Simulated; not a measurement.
# LaO6Ba2Ru, a composed functional: a self-consistent calculation at fixed positions

Program: an electronic-structure code (development build), plane waves with its own PAW datasets. The cell is strained, with displaced atoms. It was generated, and needn't be a real material.

## Input

Lengths are in Å, energies in eV and positions fractional. Keys for the starting density, mixing and convergence are left out.

```yaml
crystal:
  lattice:
    - [2.983331, 2.980534, 4.184198]
    - [2.868864, -2.93061, 4.245562]
    - [5.943439, 0.117032, -0.030501]
  atoms:
    - { symbol: La, position: [0.499646, 0.494118, 0.01208] }
    - { symbol: O, position: [0.201148, 0.752929, 0.285876] }
    - { symbol: O, position: [0.804519, 0.256985, 0.693844] }
    - { symbol: O, position: [0.794478, 0.244907, 0.245595] }
    - { symbol: O, position: [0.199301, 0.75239, 0.760884] }
    - { symbol: Ba, position: [0.747853, 0.73356, 0.256321] }
    - { symbol: Ba, position: [0.256699, 0.262026, 0.742019] }
    - { symbol: Ru, position: [0.998545, 0.997435, 0.497612] }
    - { symbol: O, position: [0.251701, 0.190617, 0.286543] }
    - { symbol: O, position: [0.73556, 0.802866, 0.73666] }
kpoints:
  mp_grid: { grid: [4, 4, 4], shift: [0.5, 0.0, 0.0] }
magnetization:
  spin_polarized: false
scf:
  occupations: { method: gaussian, width: 0.2523 }
  lower_state_search: "off"
hamiltonian:
  pseudopotentials: { kind: paw }
  xc: { exchange: b88, correlation: pbe }
basis:
  ecutwfc: 420
```

## Result

- Free energy: -27536.1124 eV per cell, -2753.6112 eV per atom (its zero depends on the PAW datasets)
- Energy extrapolated to zero smearing: -27535.9840 eV per cell
- Valence electrons: 83
- k-points at the start of the run: 32
- Spin: not polarised

Electrons near each atom are the smooth valence density's integral over a sphere (radii in Å: La 1.40, O 0.95, Ba 1.40, Ru 1.40). The spheres may overlap, only waves up to 11 Å⁻¹ are summed, and the values aren't ionic charges.

| Atom | Electrons |
|---|---|
| La 1 | 8.60 |
| O 2 | 5.75 |
| O 3 | 5.72 |
| O 4 | 5.70 |
| O 5 | 5.66 |
| Ba 6 | 7.39 |
| Ba 7 | 7.38 |
| Ru 8 | 16.18 |
| O 9 | 5.71 |
| O 10 | 5.69 |

Long-wave Fourier components of the smooth valence density, as the integral over the cell of the density times exp(-iG·r), in electrons:

| h k l | d, Å | Re | Im |
|---|---|---|---|
| 0 0 1 | 4.896 | -10.4 | -0.79 |
| 0 1 0 | 4.884 | 8.25 | 0.02 |
| 1 1 1 | 4.826 | -9.89 | -0.74 |
| 1 0 0 | 4.803 | 11.3 | 0.09 |
| 1 0 1 | 4.272 | -17.8 | -0.07 |
| 1 1 0 | 4.229 | 17.3 | -0.26 |
| 0 1 1 | 4.109 | -17.9 | 1.08 |
| 0 1 -1 | 3.042 | -12.3 | 1.29 |
| 2 1 1 | 2.970 | -11.7 | 0.22 |
| 1 1 2 | 2.970 | 11.4 | -1.22 |
| 1 -1 0 | 2.954 | 11.1 | -0.44 |
| 1 2 1 | 2.950 | -11.8 | -0.88 |
| 1 0 -1 | 2.945 | -12.1 | -0.06 |
| 1 0 2 | 2.585 | 8.04 | 0.74 |

This state isn't known to be the ground state.
